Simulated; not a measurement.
# Cd2Cr2F12, PBE: a self-consistent calculation at fixed positions

Program: an electronic-structure code (development build), plane waves with its own PAW datasets. The cell is a slab in vacuum. It was generated, and needn't be a real material.

## Input

Lengths are in Å, energies in eV and positions fractional. Keys for the starting density, mixing and convergence are left out.

```yaml
crystal:
  lattice:
    - [4.960803, 0.0, 0.0]
    - [2.455441, -4.507141, 0.0]
    - [0.0, 0.0, 25.57712694]
  atoms:
    - { symbol: Cd, position: [0.2923, 0.310589, 0.42512959] }
    - { symbol: Cd, position: [0.941215, 0.006641, 0.61482817] }
    - { symbol: Cr, position: [0.961684, 0.972576, 0.33232818] }
    - { symbol: Cr, position: [0.609357, 0.656834, 0.52076235] }
    - { symbol: F, position: [0.311031, 0.950968, 0.4780232] }
    - { symbol: F, position: [0.978587, 0.647563, 0.66767182] }
    - { symbol: F, position: [0.90346, 0.650513, 0.47902145] }
    - { symbol: F, position: [0.56031, 0.339316, 0.66620049] }
    - { symbol: F, position: [0.607583, 0.366365, 0.47929687] }
    - { symbol: F, position: [0.264889, 0.053492, 0.66674279] }
    - { symbol: F, position: [0.24863, 0.687396, 0.37476836] }
    - { symbol: F, position: [0.906692, 0.366802, 0.5635907] }
    - { symbol: F, position: [0.676184, 0.957484, 0.37617404] }
    - { symbol: F, position: [0.29731, 0.656145, 0.56304555] }
    - { symbol: F, position: [0.960105, 0.263956, 0.37388071] }
    - { symbol: F, position: [0.601374, 0.96509, 0.56310692] }
kpoints:
  mp_grid: { grid: [4, 4, 1], shift: [0.0, 0.0, 0.0] }
magnetization:
  spin_polarized: false
scf:
  occupations: { method: fermi_dirac, width: 0.0193 }
  lower_state_search: "off"
hamiltonian:
  pseudopotentials: { kind: paw }
  xc: pbe
efield:
  axis: 3
  dipole_correction: true
basis:
  ecutwfc: 420
```

## Result

- Free energy: -32955.7632 eV per cell, -2059.7352 eV per atom (its zero depends on the PAW datasets)
- Energy extrapolated to zero smearing: -32955.7167 eV per cell
- Valence electrons: 152
- k-points at the start of the run: 10
- Spin: not polarised

Electrons near each atom are the smooth valence density's integral over a sphere (radii in Å: Cd 1.40, Cr 1.40, F 0.96). The spheres may overlap, only waves up to 11 Å⁻¹ are summed, and the values aren't ionic charges.

| Atom | Electrons |
|---|---|
| Cd 1 | 18.54 |
| Cd 2 | 18.58 |
| Cr 3 | 13.91 |
| Cr 4 | 14.79 |
| F 5 | 6.69 |
| F 6 | 6.43 |
| F 7 | 6.71 |
| F 8 | 6.42 |
| F 9 | 6.71 |
| F 10 | 6.44 |
| F 11 | 6.71 |
| F 12 | 6.66 |
| F 13 | 6.70 |
| F 14 | 6.65 |
| F 15 | 6.71 |
| F 16 | 6.65 |

Long-wave Fourier components of the smooth valence density, as its integral over the cell times exp(-iG·r), in electrons:

| h k l | d, Å | Re | Im |
|---|---|---|---|
| 0 0 1 | 25.577 | -118 | 2.65 |
| 0 0 2 | 12.789 | 44.1 | -1.92 |
| 0 0 3 | 8.526 | 17.0 | -1.51 |
| 0 0 4 | 6.394 | -31.0 | 3.13 |
| 0 0 5 | 5.115 | 8.29 | 0.29 |
| 0 1 0 | 4.507 | 13.7 | -1.43 |
| 0 1 1 | 4.439 | -7.96 | -0.60 |
| 0 1 -1 | 4.439 | -1.13 | 0.70 |
| 1 0 0 | 4.356 | 12.5 | 0.60 |
| 1 1 0 | 4.336 | 11.3 | 6.79 |
| 1 0 1 | 4.294 | -9.38 | -2.22 |
| 1 0 -1 | 4.294 | 3.44 | 0.98 |
| 1 1 1 | 4.275 | 1.04 | 1.96 |
| 1 1 -1 | 4.275 | -9.00 | -3.99 |

This state isn't known to be the ground state.
